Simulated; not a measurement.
# Ir2Cr6, PBE: a self-consistent calculation at fixed positions

Program: an electronic-structure code (development build), plane waves with its own PAW datasets. The cell matches entry 1524369 of the Crystallography Open Database, at 1.001 times its volume per atom.

## Input

Lengths are in Å, energies in eV and positions fractional. Keys for the starting density, mixing and convergence are left out.

```yaml
crystal:
  lattice:
    - [4.686716, 0.0, 0.0]
    - [0.0, 4.686716, 0.0]
    - [0.0, 0.0, 4.686716]
  atoms:
    - { symbol: Ir, position: [0.0, 0.0, 0.0] }
    - { symbol: Ir, position: [0.5, 0.5, 0.5] }
    - { symbol: Cr, position: [0.25, 0.0, 0.5] }
    - { symbol: Cr, position: [0.5, 0.75, 0.0] }
    - { symbol: Cr, position: [0.75, 0.0, 0.5] }
    - { symbol: Cr, position: [0.5, 0.25, 0.0] }
    - { symbol: Cr, position: [0.0, 0.5, 0.75] }
    - { symbol: Cr, position: [0.0, 0.5, 0.25] }
kpoints:
  mp_grid: { grid: [4, 4, 4], shift: [0.5, 0.5, 0.5] }
magnetization:
  spin_polarized: false
scf:
  occupations: { method: fermi_dirac }
  lower_state_search: "off"
hamiltonian:
  pseudopotentials: { kind: paw }
  xc: pbe
basis:
  ecutwfc: 420
```

## Result

- Free energy: -44137.8999 eV per cell, -5517.2375 eV per atom (its zero depends on the PAW datasets)
- Energy extrapolated to zero smearing: -44137.7301 eV per cell
- Valence electrons: 118
- k-points at the start of the run: 4
- Spin: not polarised

Electrons near each atom are the smooth valence density's integral over a sphere (radii in Å: Ir 1.40, Cr 1.40). The spheres may overlap, only waves up to 11 Å⁻¹ are summed, and the values aren't ionic charges.

| Atom | Electrons |
|---|---|
| Ir 1 | 16.28 |
| Ir 2 | 16.28 |
| Cr 3 | 13.81 |
| Cr 4 | 13.81 |
| Cr 5 | 13.81 |
| Cr 6 | 13.81 |
| Cr 7 | 13.81 |
| Cr 8 | 13.81 |

Long-wave Fourier components of the smooth valence density, as its integral over the cell times exp(-iG·r), in electrons:

| h k l | d, Å | Re | Im |
|---|---|---|---|
| 0 1 1 | 3.314 | 1.71 | 0.00 |
| 0 1 -1 | 3.314 | 1.71 | 0.00 |
| 1 0 1 | 3.314 | 1.71 | 0.00 |
| 1 0 -1 | 3.314 | 1.71 | 0.00 |
| 1 1 0 | 3.314 | 1.71 | 0.00 |
| 1 -1 0 | 3.314 | 1.71 | 0.00 |
| 0 0 2 | 2.343 | 30.2 | 0.00 |
| 0 2 0 | 2.343 | 30.2 | 0.00 |
| 2 0 0 | 2.343 | 30.2 | 0.00 |
| 0 1 2 | 2.096 | 27.5 | 0.00 |
| 0 1 -2 | 2.096 | 27.5 | 0.00 |
| 0 2 1 | 2.096 | -27.5 | 0.00 |
| 0 2 -1 | 2.096 | -27.5 | 0.00 |
| 1 0 2 | 2.096 | -27.5 | 0.00 |

This state isn't known to be the ground state.
